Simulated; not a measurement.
# Ti4Ga2, PBEsol: a self-consistent calculation at fixed positions

Program: an electronic-structure code (development build), plane waves with its own PAW datasets. The cell is strained, with displaced atoms. It was generated, and needn't be a real material.

## Input

Lengths are in Å, energies in eV and positions fractional. Keys for the starting density, mixing and convergence are left out.

```yaml
crystal:
  lattice:
    - [2.313469, 4.022361, 0.006127]
    - [-2.227542, 3.972751, -0.016269]
    - [0.027312, -0.00714, 5.496106]
  atoms:
    - { symbol: Ti, position: [0.308013, 0.339873, 0.729029] }
    - { symbol: Ti, position: [0.637948, 0.658704, 0.232682] }
    - { symbol: Ti, position: [0.975203, 0.992654, 0.00457] }
    - { symbol: Ti, position: [0.998483, 0.976084, 0.530111] }
    - { symbol: Ga, position: [0.326132, 0.397961, 0.25259] }
    - { symbol: Ga, position: [0.672737, 0.688468, 0.749022] }
kpoints:
  mp_grid: { grid: [5, 5, 4], shift: [0.5, 0.0, 0.5] }
magnetization:
  spin_polarized: false
scf:
  occupations: { method: fermi_dirac }
  lower_state_search: "off"
hamiltonian:
  pseudopotentials: { kind: paw }
  xc: pbesol
basis:
  ecutwfc: 420
```

## Result

- Free energy: -17383.6118 eV per cell, -2897.2686 eV per atom (its zero depends on the PAW datasets)
- Energy extrapolated to zero smearing: -17383.4890 eV per cell
- Valence electrons: 74
- k-points at the start of the run: 50
- Spin: not polarised

Electrons near each atom are the smooth valence density's integral over a sphere (radii in Å: Ti 1.40, Ga 1.40). The spheres may overlap, only waves up to 11 Å⁻¹ are summed, and the values aren't ionic charges.

| Atom | Electrons |
|---|---|
| Ti 1 | 10.98 |
| Ti 2 | 10.94 |
| Ti 3 | 10.92 |
| Ti 4 | 10.95 |
| Ga 5 | 12.40 |
| Ga 6 | 12.34 |

Long-wave Fourier components of the smooth valence density, as its integral over the cell times exp(-iG·r), in electrons:

| h k l | d, Å | Re | Im |
|---|---|---|---|
| 0 0 1 | 5.496 | -0.31 | 1.62 |
| 1 1 0 | 3.997 | 1.19 | 4.15 |
| 1 0 0 | 3.985 | -0.94 | -0.12 |
| 0 1 0 | 3.912 | -4.24 | 5.12 |
| 1 0 1 | 3.237 | -3.86 | 6.29 |
| 1 1 -1 | 3.237 | -2.44 | 4.38 |
| 1 1 1 | 3.228 | 3.47 | -7.13 |
| 1 0 -1 | 3.215 | 3.77 | -0.64 |
| 0 1 -1 | 3.202 | 2.24 | -4.52 |
| 0 1 1 | 3.172 | -1.38 | 6.09 |
| 0 0 2 | 2.748 | -17.5 | -5.93 |
| 2 1 0 | 2.320 | 36.5 | 2.75 |
| 1 2 0 | 2.277 | 34.3 | -2.56 |
| 1 0 2 | 2.270 | 23.1 | 0.68 |

This state isn't known to be the ground state.
